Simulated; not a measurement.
# Pt4Sr2Mn8, r2SCAN: a self-consistent calculation at fixed positions

Program: an electronic-structure code (development build), plane waves with its own PAW datasets. The cell is a known structure type with other elements put in, at an estimated volume. It was generated, and needn't be a real material.

## Input

Lengths are in Å, energies in eV and positions fractional. Keys for the starting density, mixing and convergence are left out.

```yaml
crystal:
  lattice:
    - [7.432965, 0.0, 0.0]
    - [0.0, 7.432965, 0.0]
    - [0.0, 0.0, 4.045212]
  atoms:
    - { symbol: Pt, position: [0.27937, 0.27937, 0.0] }
    - { symbol: Pt, position: [0.22063, 0.77937, 0.5] }
    - { symbol: Pt, position: [0.72063, 0.72063, 0.0] }
    - { symbol: Pt, position: [0.77937, 0.22063, 0.5] }
    - { symbol: Sr, position: [0.0, 0.0, 0.0] }
    - { symbol: Sr, position: [0.5, 0.5, 0.5] }
    - { symbol: Mn, position: [0.84397, 0.40724, 0.0] }
    - { symbol: Mn, position: [0.09276, 0.34397, 0.5] }
    - { symbol: Mn, position: [0.15603, 0.59276, 0.0] }
    - { symbol: Mn, position: [0.90724, 0.65603, 0.5] }
    - { symbol: Mn, position: [0.34397, 0.09276, 0.5] }
    - { symbol: Mn, position: [0.59276, 0.15603, 0.0] }
    - { symbol: Mn, position: [0.65603, 0.90724, 0.5] }
    - { symbol: Mn, position: [0.40724, 0.84397, 0.0] }
kpoints:
  mp_grid: { grid: [3, 3, 5], shift: [0.0, 0.0, 0.0] }
magnetization:
  spin_polarized: false
scf:
  occupations: { method: fermi_dirac, width: 0.0393 }
  lower_state_search: "off"
hamiltonian:
  pseudopotentials: { kind: paw }
  xc: r2scan
basis:
  ecutwfc: 500
```

## Result

- Free energy: -88481.8742 eV per cell, -6320.1339 eV per atom (its zero depends on the PAW datasets)
- Energy extrapolated to zero smearing: -88481.8111 eV per cell
- Valence electrons: 212
- k-points at the start of the run: 9
- Spin: not polarised

Electrons near each atom are the smooth valence density's integral over a sphere (radii in Å: Pt 1.40, Sr 1.40, Mn 1.40). The spheres may overlap, only waves up to 11 Å⁻¹ are summed, and the values aren't ionic charges.

| Atom | Electrons |
|---|---|
| Pt 1 | 17.30 |
| Pt 2 | 17.30 |
| Pt 3 | 17.30 |
| Pt 4 | 17.30 |
| Sr 5 | 8.24 |
| Sr 6 | 8.24 |
| Mn 7 | 14.67 |
| Mn 8 | 14.67 |
| Mn 9 | 14.67 |
| Mn 10 | 14.67 |
| Mn 11 | 14.67 |
| Mn 12 | 14.67 |
| Mn 13 | 14.67 |
| Mn 14 | 14.67 |

Long-wave Fourier components of the smooth valence density, as its integral over the cell times exp(-iG·r), in electrons:

| h k l | d, Å | Re | Im |
|---|---|---|---|
| 1 1 0 | 5.256 | -31.9 | 0.00 |
| 1 -1 0 | 5.256 | -31.9 | 0.00 |
| 0 2 0 | 3.716 | -35.5 | 0.00 |
| 2 0 0 | 3.716 | -35.5 | 0.00 |
| 0 1 1 | 3.553 | -10.7 | 0.00 |
| 0 1 -1 | 3.553 | -10.7 | 0.00 |
| 1 0 1 | 3.553 | -10.7 | 0.00 |
| 1 0 -1 | 3.553 | -10.7 | 0.00 |
| 1 2 0 | 3.324 | 5.55 | 0.00 |
| 1 -2 0 | 3.324 | -5.55 | 0.00 |
| 2 1 0 | 3.324 | 5.55 | 0.00 |
| 2 -1 0 | 3.324 | -5.55 | 0.00 |
| 1 1 1 | 3.206 | -4.94 | 0.00 |
| 1 1 -1 | 3.206 | -4.94 | 0.00 |

This state isn't known to be the ground state.
